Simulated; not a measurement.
# Mg6Ir2, HSE06: a self-consistent calculation at fixed positions

Program: an electronic-structure code (development build), plane waves with its own PAW datasets. The cell is strained, with displaced atoms. It was generated, and needn't be a real material.

## Input

Lengths are in Å, energies in eV and positions fractional. Keys for the starting density, mixing and convergence are left out.

```yaml
crystal:
  lattice:
    - [4.602586, 0.016046, -0.020912]
    - [-2.287397, 3.815696, 0.127927]
    - [-0.037828, 0.245375, 7.857728]
  atoms:
    - { symbol: Mg, position: [0.331722, 0.68741, 0.595285] }
    - { symbol: Mg, position: [0.684142, 0.323249, 0.080456] }
    - { symbol: Mg, position: [0.317574, 0.671548, 0.917482] }
    - { symbol: Mg, position: [0.668892, 0.338476, 0.420397] }
    - { symbol: Mg, position: [0.004367, 0.96971, 0.249179] }
    - { symbol: Mg, position: [0.002834, 0.999554, 0.756317] }
    - { symbol: Ir, position: [0.330385, 0.670497, 0.250754] }
    - { symbol: Ir, position: [0.648604, 0.34276, 0.752478] }
kpoints:
  mp_grid: { grid: [3, 3, 1], shift: [0, 0, 0] }
magnetization:
  spin_polarized: false
scf:
  occupations: { method: fermi_dirac }
hamiltonian:
  pseudopotentials: { kind: paw }
  xc: hse06
basis:
  ecutwfc: 420
```

## Result

The hybrid ran on the mesh above. Its free energy and density were then corrected to a 5×5×3 mesh, by adding the change that a PBE run showed between the two meshes.

- Free energy: -35420.5859 eV per cell, -4427.5732 eV per atom (its zero depends on the PAW datasets)
- Valence electrons: 94
- k-points at the start of the run: 5
- Spin: not polarised

Electrons near each atom are the smooth valence density's integral over a sphere (radii in Å: Mg 1.40, Ir 1.40). The spheres may overlap, only waves up to 11 Å⁻¹ are summed, and the values aren't ionic charges.

| Atom | Electrons |
|---|---|
| Mg 1 | 9.18 |
| Mg 2 | 9.20 |
| Mg 3 | 9.22 |
| Mg 4 | 9.18 |
| Mg 5 | 9.31 |
| Mg 6 | 9.31 |
| Ir 7 | 16.13 |
| Ir 8 | 16.17 |

Long-wave Fourier components of the smooth valence density, as its integral over the cell times exp(-iG·r), in electrons:

| h k l | d, Å | Re | Im |
|---|---|---|---|
| 0 0 1 | 7.846 | 0.96 | 0.88 |
| 1 0 0 | 3.955 | -11.9 | -1.22 |
| 1 -1 0 | 3.929 | -14.0 | -3.58 |
| 0 0 2 | 3.923 | -25.4 | 0.44 |
| 0 1 0 | 3.818 | -11.4 | 2.52 |
| 1 -1 -1 | 3.571 | -7.77 | -0.85 |
| 1 0 1 | 3.566 | -4.65 | -1.82 |
| 0 1 1 | 3.520 | 7.63 | -1.04 |
| 1 0 -1 | 3.498 | 6.87 | 1.60 |
| 1 -1 1 | 3.458 | 5.64 | 2.41 |
| 0 1 -1 | 3.353 | -6.89 | 0.10 |
| 1 -1 -2 | 2.833 | -14.4 | -0.39 |
| 0 1 2 | 2.825 | -9.75 | -3.33 |
| 1 0 2 | 2.819 | -9.79 | 2.70 |

This state isn't known to be the ground state.
